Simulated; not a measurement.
# Se4Sn4Mn2, a composed functional: a self-consistent calculation at fixed positions

Program: an electronic-structure code (development build), plane waves with its own PAW datasets. The cell is a known structure type with other elements put in, at an estimated volume. It was generated, and needn't be a real material.

## Input

Lengths are in Å, energies in eV and positions fractional. Keys for the starting density, mixing and convergence are left out.

```yaml
crystal:
  lattice:
    - [0.0, 0.0, 6.320616]
    - [6.876992, 0.0, 0.0]
    - [3.438496, 6.485689, -3.160308]
  atoms:
    - { symbol: Se, position: [0.8911, 0.31, 0.7822] }
    - { symbol: Se, position: [0.1089, 0.69, 0.2178] }
    - { symbol: Se, position: [0.6089, 0.0922, 0.2178] }
    - { symbol: Se, position: [0.3911, 0.9078, 0.7822] }
    - { symbol: Sn, position: [0.1445, 0.1835, 0.289] }
    - { symbol: Sn, position: [0.8555, 0.8165, 0.711] }
    - { symbol: Sn, position: [0.3555, 0.4725, 0.711] }
    - { symbol: Sn, position: [0.6445, 0.5275, 0.289] }
    - { symbol: Mn, position: [0.25, 0.0, 0.0] }
    - { symbol: Mn, position: [0.75, 0.0, 0.0] }
kpoints:
  mp_grid: { grid: [3, 3, 3], shift: [0.0, 0.0, 0.5] }
magnetization:
  spin_polarized: false
scf:
  occupations: { method: fermi_dirac }
  lower_state_search: "off"
hamiltonian:
  pseudopotentials: { kind: paw }
  xc: { exchange: r2scan, correlation: pbesol }
basis:
  ecutwfc: 500
```

## Result

- Free energy: -53938.5943 eV per cell, -5393.8594 eV per atom (its zero depends on the PAW datasets)
- Energy extrapolated to zero smearing: -53938.4012 eV per cell
- Valence electrons: 150
- k-points at the start of the run: 8
- Spin: not polarised

Electrons near each atom are the smooth valence density's integral over a sphere (radii in Å: Se 1.40, Sn 1.40, Mn 1.40). The spheres may overlap, only waves up to 11 Å⁻¹ are summed, and the values aren't ionic charges.

| Atom | Electrons |
|---|---|
| Se 1 | 14.97 |
| Se 2 | 14.97 |
| Se 3 | 14.97 |
| Se 4 | 14.97 |
| Sn 5 | 11.92 |
| Sn 6 | 11.92 |
| Sn 7 | 11.92 |
| Sn 8 | 11.92 |
| Mn 9 | 14.30 |
| Mn 10 | 14.30 |

Long-wave Fourier components of the smooth valence density, as its integral over the cell times exp(-iG·r), in electrons:

| h k l | d, Å | Re | Im |
|---|---|---|---|
| 0 0 1 | 6.486 | 27.4 | 0.00 |
| 0 1 0 | 6.076 | 26.8 | 0.00 |
| 0 1 1 | 6.076 | 26.8 | 0.00 |
| 1 1 1 | 3.781 | 13.5 | 0.00 |
| 1 -1 0 | 3.781 | -13.5 | 0.00 |
| 1 1 -1 | 3.781 | -13.5 | 0.00 |
| 1 -1 -2 | 3.781 | 13.5 | 0.00 |
| 0 1 2 | 3.660 | 32.4 | 0.00 |
| 0 1 -1 | 3.660 | 32.4 | 0.00 |
| 0 2 1 | 3.438 | -36.1 | 0.00 |
| 0 0 2 | 3.243 | -50.8 | 0.00 |
| 2 0 -1 | 3.160 | 57.1 | 0.00 |
| 0 2 0 | 3.038 | 18.0 | 0.00 |
| 0 2 2 | 3.038 | 18.0 | 0.00 |

This state isn't known to be the ground state.
